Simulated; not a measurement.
# FeK2Cl6, PBE: a self-consistent calculation at fixed positions

Program: an electronic-structure code (development build), plane waves with its own PAW datasets. The cell is a known structure type with other elements put in, then strained and with its atoms displaced. It was generated, and needn't be a real material.

## Input

Lengths are in Å, energies in eV and positions fractional. Keys for the starting density, mixing and convergence are left out.

```yaml
crystal:
  lattice:
    - [-0.002223, 4.863452, 4.644988]
    - [4.856968, -0.073119, 4.715883]
    - [4.806168, 4.883548, -0.022319]
  atoms:
    - { symbol: Fe, position: [0.966342, 0.013274, 0.031459] }
    - { symbol: K, position: [0.270619, 0.233066, 0.272763] }
    - { symbol: K, position: [0.700155, 0.744246, 0.777615] }
    - { symbol: Cl, position: [0.736981, 0.248375, 0.249564] }
    - { symbol: Cl, position: [0.276849, 0.737798, 0.210854] }
    - { symbol: Cl, position: [0.224848, 0.830668, 0.756275] }
    - { symbol: Cl, position: [0.750529, 0.303108, 0.725098] }
    - { symbol: Cl, position: [0.278027, 0.25481, 0.732191] }
    - { symbol: Cl, position: [0.723765, 0.767915, 0.224975] }
kpoints:
  mp_grid: { grid: [3, 3, 3], shift: [0.0, 0.0, 0.0] }
magnetization:
  spin_polarized: false
scf:
  occupations: { method: fermi_dirac, width: 0.0396 }
  lower_state_search: "off"
hamiltonian:
  pseudopotentials: { kind: paw }
  xc: pbe
basis:
  ecutwfc: 420
```

## Result

- Free energy: -14041.9973 eV per cell, -1560.2219 eV per atom (its zero depends on the PAW datasets)
- Energy extrapolated to zero smearing: -14041.9386 eV per cell
- Valence electrons: 76
- k-points at the start of the run: 14
- Spin: not polarised

Electrons near each atom are the smooth valence density's integral over a sphere (radii in Å: Fe 1.40, K 1.40, Cl 1.28). The spheres may overlap, only waves up to 11 Å⁻¹ are summed, and the values aren't ionic charges.

| Atom | Electrons |
|---|---|
| Fe 1 | 15.56 |
| K 2 | 7.82 |
| K 3 | 7.84 |
| Cl 4 | 6.20 |
| Cl 5 | 6.15 |
| Cl 6 | 6.21 |
| Cl 7 | 6.12 |
| Cl 8 | 6.11 |
| Cl 9 | 6.16 |

Long-wave Fourier components of the smooth valence density, as its integral over the cell times exp(-iG·r), in electrons:

| h k l | d, Å | Re | Im |
|---|---|---|---|
| 0 1 0 | 5.628 | 15.6 | -1.62 |
| 0 0 1 | 5.550 | 15.1 | -2.54 |
| 1 0 0 | 5.517 | 8.18 | 2.75 |
| 1 1 1 | 5.516 | 19.5 | -1.47 |
| 1 0 1 | 4.909 | 10.7 | 2.31 |
| 0 1 1 | 4.832 | 10.7 | 1.55 |
| 1 1 0 | 4.691 | 10.3 | -3.17 |
| 1 -1 0 | 3.462 | 15.1 | 1.09 |
| 1 1 2 | 3.425 | 14.7 | -3.59 |
| 0 1 -1 | 3.425 | 14.9 | 6.53 |
| 1 2 1 | 3.383 | 15.6 | 0.81 |
| 2 1 1 | 3.359 | 14.1 | 2.91 |
| 1 0 -1 | 3.349 | 13.0 | 5.24 |
| 1 -1 1 | 2.971 | 13.8 | 2.78 |

This state isn't known to be the ground state.
